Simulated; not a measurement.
# InLuAu, PBE with spin-orbit coupling: a self-consistent calculation at fixed positions

Program: an electronic-structure code (development build), plane waves with its own PAW datasets. The cell is a known structure type with other elements put in, then strained and with its atoms displaced. It was generated, and needn't be a real material.

## Input

Lengths are in Å, energies in eV and positions fractional. Keys for the starting density, mixing and convergence are left out.

```yaml
crystal:
  lattice:
    - [-0.087438, 3.438851, 3.361516]
    - [3.310753, -0.068028, 3.342105]
    - [3.228581, 3.337268, 0.014145]
  atoms:
    - { symbol: In, position: [0.950499, 0.991071, 0.024814] }
    - { symbol: Lu, position: [0.506735, 0.531892, 0.45101] }
    - { symbol: Au, position: [0.253121, 0.260885, 0.281602] }
kpoints:
  mp_grid: { grid: [5, 5, 5], shift: [0.0, 0.5, 0.0] }
magnetization:
  noncollinear: true
  spin_orbit: true
scf:
  occupations: { method: fermi_dirac }
hamiltonian:
  pseudopotentials: { kind: paw_fr }
  xc: pbe
basis:
  ecutwfc: 420
```

## Result

- Free energy: -33537.7372 eV per cell, -11179.2457 eV per atom (its zero depends on the PAW datasets)
- Energy extrapolated to zero smearing: -33537.6993 eV per cell
- Valence electrons: 57
- k-points at the start of the run: 63
- Spin: spinor wavefunctions, with every site's spin moment under 0.01 μB

Electrons near each atom are the smooth valence density's integral over a sphere (radii in Å: In 1.40, Lu 1.40, Au 1.40). The spheres may overlap, only waves up to 11 Å⁻¹ are summed, and the values aren't ionic charges.

| Atom | Electrons |
|---|---|
| In 1 | 11.52 |
| Lu 2 | 22.84 |
| Au 3 | 18.00 |

Long-wave Fourier components of the smooth valence density, as its integral over the cell times exp(-iG·r), in electrons:

| h k l | d, Å | Re | Im |
|---|---|---|---|
| 1 0 0 | 3.958 | -11.0 | -10.6 |
| 0 1 0 | 3.928 | -10.9 | -9.74 |
| 1 1 1 | 3.824 | -6.41 | 14.0 |
| 0 0 1 | 3.803 | -12.2 | -20.9 |
| 1 0 1 | 3.419 | 13.4 | 8.94 |
| 1 1 0 | 3.345 | 12.6 | -0.26 |
| 0 1 1 | 3.310 | 13.9 | 4.47 |
| 1 -1 0 | 2.440 | 29.9 | 4.33 |
| 2 1 1 | 2.403 | 28.6 | 0.56 |
| 0 1 -1 | 2.379 | 27.6 | -4.75 |
| 1 0 -1 | 2.354 | 27.6 | -0.81 |
| 1 2 1 | 2.351 | 28.3 | -3.51 |
| 1 1 2 | 2.321 | 26.9 | 1.50 |
| 2 0 1 | 2.087 | -6.53 | 6.53 |

This state isn't known to be the ground state.
